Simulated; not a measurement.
# BOsF5, a composed functional: a self-consistent calculation at fixed positions

Program: an electronic-structure code (development build), plane waves with its own PAW datasets. The cell is a known structure type with other elements put in, at an estimated volume. It was generated, and needn't be a real material.

## Input

Lengths are in Å, energies in eV and positions fractional. Keys for the starting density, mixing and convergence are left out.

```yaml
crystal:
  lattice:
    - [0.0, 0.0, 3.396475]
    - [3.483712, -2.934888, 1.698238]
    - [3.483712, 2.934888, -1.698238]
  atoms:
    - { symbol: B, position: [0.0, 0.0, 0.0] }
    - { symbol: Os, position: [0.0, 0.5, 0.5] }
    - { symbol: F, position: [0.0, 0.74, 0.74] }
    - { symbol: F, position: [0.0, 0.26, 0.26] }
    - { symbol: F, position: [0.5, 0.5, 0.5] }
    - { symbol: F, position: [0.71, 0.79, 0.21] }
    - { symbol: F, position: [0.29, 0.21, 0.79] }
kpoints:
  mp_grid: { grid: [6, 4, 4], shift: [0.5, 0.5, 0.5] }
magnetization:
  spin_polarized: false
scf:
  occupations: { method: fermi_dirac }
  lower_state_search: "off"
hamiltonian:
  pseudopotentials: { kind: paw }
  xc: { exchange: { slater: 0.34, rpbe: 0.66 }, correlation: lyp }
basis:
  ecutwfc: 420
```

## Result

- Free energy: -15407.9994 eV per cell, -2201.1428 eV per atom (its zero depends on the PAW datasets)
- Energy extrapolated to zero smearing: -15407.9383 eV per cell
- Valence electrons: 54
- k-points at the start of the run: 30
- Spin: not polarised

Electrons near each atom are the smooth valence density's integral over a sphere (radii in Å: B 1.15, Os 1.40, F 0.96). The spheres may overlap, only waves up to 11 Å⁻¹ are summed, and the values aren't ionic charges.

| Atom | Electrons |
|---|---|
| B 1 | 2.31 |
| Os 2 | 19.53 |
| F 3 | 7.02 |
| F 4 | 7.02 |
| F 5 | 7.23 |
| F 6 | 6.95 |
| F 7 | 6.95 |

Long-wave Fourier components of the smooth valence density, as its integral over the cell times exp(-iG·r), in electrons:

| h k l | d, Å | Re | Im |
|---|---|---|---|
| 0 1 0 | 4.489 | -13.9 | 0.00 |
| 0 0 1 | 4.489 | -13.9 | 0.00 |
| 0 1 1 | 3.484 | 17.5 | 0.00 |
| 1 1 0 | 3.053 | -14.2 | 0.00 |
| 1 0 -1 | 3.053 | -14.2 | 0.00 |
| 1 0 0 | 2.940 | 12.8 | 0.00 |
| 1 1 -1 | 2.940 | 12.8 | 0.00 |
| 0 1 -1 | 2.935 | 16.6 | 0.00 |
| 1 1 1 | 2.247 | -8.50 | 0.00 |
| 1 2 0 | 2.247 | -8.50 | 0.00 |
| 1 -1 -1 | 2.247 | -8.50 | 0.00 |
| 1 0 -2 | 2.247 | -8.50 | 0.00 |
| 0 2 0 | 2.244 | -5.26 | 0.00 |
| 0 0 2 | 2.244 | -5.26 | 0.00 |

This state isn't known to be the ground state.
